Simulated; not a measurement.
# Pr2O4, r2SCAN: a self-consistent calculation at fixed positions

Program: an electronic-structure code (development build), plane waves with its own PAW datasets. The cell is a known structure type with other elements put in, at an estimated volume. It was generated, and needn't be a real material.

## Input

Lengths are in Å, energies in eV and positions fractional. Keys for the starting density, mixing and convergence are left out.

```yaml
crystal:
  lattice:
    - [2.75902419, 2.75902419, 0.0]
    - [-2.75902419, 2.75902419, 0.0]
    - [0.0, 0.0, 5.51804838]
  atoms:
    - { symbol: Pr, position: [0.0, 0.0, 0.0], spin: 2.0 }
    - { symbol: Pr, position: [0.5, 0.5, 0.5], spin: 2.0 }
    - { symbol: O, position: [0.5, 0.0, 0.25] }
    - { symbol: O, position: [0.0, 0.5, 0.75] }
    - { symbol: O, position: [0.5, 0.0, 0.75] }
    - { symbol: O, position: [0.0, 0.5, 0.25] }
kpoints:
  mp_grid: { grid: [5, 5, 3], shift: [0.5, 0.5, 0.0] }
magnetization:
  spin_polarized: true
scf:
  occupations: { method: fermi_dirac }
hamiltonian:
  pseudopotentials: { kind: paw }
  xc: r2scan
basis:
  ecutwfc: 500
```

## Result

- Free energy: -16181.4781 eV per cell, -2696.9130 eV per atom (its zero depends on the PAW datasets)
- Energy extrapolated to zero smearing: -16181.4526 eV per cell
- Valence electrons: 50
- k-points at the start of the run: 38 (the crystal's symmetry wasn't imposed)
- Spin: collinear
- Total spin moment of the cell: about 2.0 μB

Electrons near each atom are the smooth valence density's integral over a sphere (radii in Å: Pr 1.40, O 0.95). The spheres may overlap, only waves up to 11 Å⁻¹ are summed, and the values aren't ionic charges. The spin moments are the program's own, from other spheres that don't overlap.

| Atom | Electrons | Spin moment, μB |
|---|---|---|
| Pr 1 | 10.37 | 1.25 |
| Pr 2 | 10.37 | 1.25 |
| O 3 | 5.67 | -0.16 |
| O 4 | 5.67 | -0.16 |
| O 5 | 5.67 | -0.16 |
| O 6 | 5.67 | -0.16 |

Long-wave Fourier components of the smooth valence density, as its integral over the cell times exp(-iG·r), in electrons:

| h k l | d, Å | Re | Im |
|---|---|---|---|
| 0 1 1 | 3.186 | 12.0 | 0.00 |
| 0 1 -1 | 3.186 | 12.0 | 0.00 |
| 1 0 1 | 3.186 | 12.0 | 0.00 |
| 1 0 -1 | 3.186 | 12.0 | 0.00 |
| 0 0 2 | 2.759 | -7.47 | 0.00 |
| 1 1 0 | 2.759 | -7.47 | 0.00 |
| 1 -1 0 | 2.759 | -7.48 | 0.00 |
| 0 2 0 | 1.951 | 15.9 | 0.00 |
| 1 1 2 | 1.951 | 15.9 | 0.00 |
| 1 1 -2 | 1.951 | 15.9 | 0.00 |
| 1 -1 2 | 1.951 | 15.9 | 0.00 |
| 1 -1 -2 | 1.951 | 15.9 | 0.00 |
| 2 0 0 | 1.951 | 15.9 | 0.00 |
| 0 1 3 | 1.664 | 2.09 | 0.00 |

This state isn't known to be the ground state. An open f shell has many self-consistent states, and a run often ends in a higher one.
